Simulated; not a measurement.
# Zn8Ca4, a composed functional: a self-consistent calculation at fixed positions

Program: an electronic-structure code (development build), plane waves with its own PAW datasets. The cell is a known structure type with other elements put in, then strained and with its atoms displaced. It was generated, and needn't be a real material.

## Input

Lengths are in Å, energies in eV and positions fractional. Keys for the starting density, mixing and convergence are left out.

```yaml
crystal:
  lattice:
    - [6.358911, -0.108931, 0.087839]
    - [-3.273793, 5.454318, -0.10831]
    - [0.143157, -0.121175, 9.836883]
  atoms:
    - { symbol: Zn, position: [0.022362, 0.996422, 0.013207] }
    - { symbol: Zn, position: [0.022474, 0.992796, 0.493504] }
    - { symbol: Ca, position: [0.372084, 0.711227, 0.063471] }
    - { symbol: Ca, position: [0.66619, 0.338265, 0.570839] }
    - { symbol: Ca, position: [0.346878, 0.639163, 0.433888] }
    - { symbol: Ca, position: [0.658959, 0.327971, 0.92357] }
    - { symbol: Zn, position: [0.195433, 0.340899, 0.265629] }
    - { symbol: Zn, position: [0.821076, 0.162478, 0.757969] }
    - { symbol: Zn, position: [0.679703, 0.855094, 0.258853] }
    - { symbol: Zn, position: [0.828739, 0.683021, 0.747485] }
    - { symbol: Zn, position: [0.164656, 0.814068, 0.236818] }
    - { symbol: Zn, position: [0.337993, 0.179905, 0.718523] }
kpoints:
  mp_grid: { grid: [4, 4, 2], shift: [0.0, 0.0, 0.0] }
magnetization:
  spin_polarized: false
scf:
  occupations: { method: fermi_dirac, width: 0.0735 }
  lower_state_search: "off"
hamiltonian:
  pseudopotentials: { kind: paw }
  xc:
    exchange: { pbe: { weight: 1.0, kappa: 1.066, mu: 0.1449 } }
    correlation: pbe
basis:
  ecutwfc: 420
```

## Result

- Free energy: -33475.1978 eV per cell, -2789.5998 eV per atom (its zero depends on the PAW datasets)
- Energy extrapolated to zero smearing: -33475.0872 eV per cell
- Valence electrons: 136
- k-points at the start of the run: 20
- Spin: not polarised

Electrons near each atom are the smooth valence density's integral over a sphere (radii in Å: Zn 1.40, Ca 1.40). The spheres may overlap, only waves up to 11 Å⁻¹ are summed, and the values aren't ionic charges.

| Atom | Electrons |
|---|---|
| Zn 1 | 10.91 |
| Zn 2 | 10.94 |
| Ca 3 | 8.58 |
| Ca 4 | 8.72 |
| Ca 5 | 8.68 |
| Ca 6 | 8.62 |
| Zn 7 | 11.20 |
| Zn 8 | 11.14 |
| Zn 9 | 11.16 |
| Zn 10 | 11.14 |
| Zn 11 | 11.13 |
| Zn 12 | 11.24 |

Long-wave Fourier components of the smooth valence density, as its integral over the cell times exp(-iG·r), in electrons:

| h k l | d, Å | Re | Im |
|---|---|---|---|
| 0 0 1 | 9.832 | -2.82 | -0.62 |
| 1 -1 0 | 5.559 | 18.4 | -2.38 |
| 0 1 0 | 5.396 | 16.8 | 1.00 |
| 1 0 0 | 5.396 | 11.0 | -1.31 |
| 1 -1 1 | 4.916 | 23.6 | -0.89 |
| 0 0 2 | 4.916 | -21.0 | -2.20 |
| 0 1 -1 | 4.778 | -25.4 | 4.83 |
| 1 -1 -1 | 4.765 | -33.0 | 0.68 |
| 1 0 1 | 4.754 | -29.0 | 0.90 |
| 1 0 -1 | 4.707 | 29.8 | 3.41 |
| 0 1 1 | 4.684 | 31.5 | 2.24 |
| 1 -1 2 | 3.751 | -6.74 | -3.22 |
| 0 1 -2 | 3.677 | 0.84 | 5.17 |
| 1 0 2 | 3.655 | -2.53 | -2.99 |

This state isn't known to be the ground state.
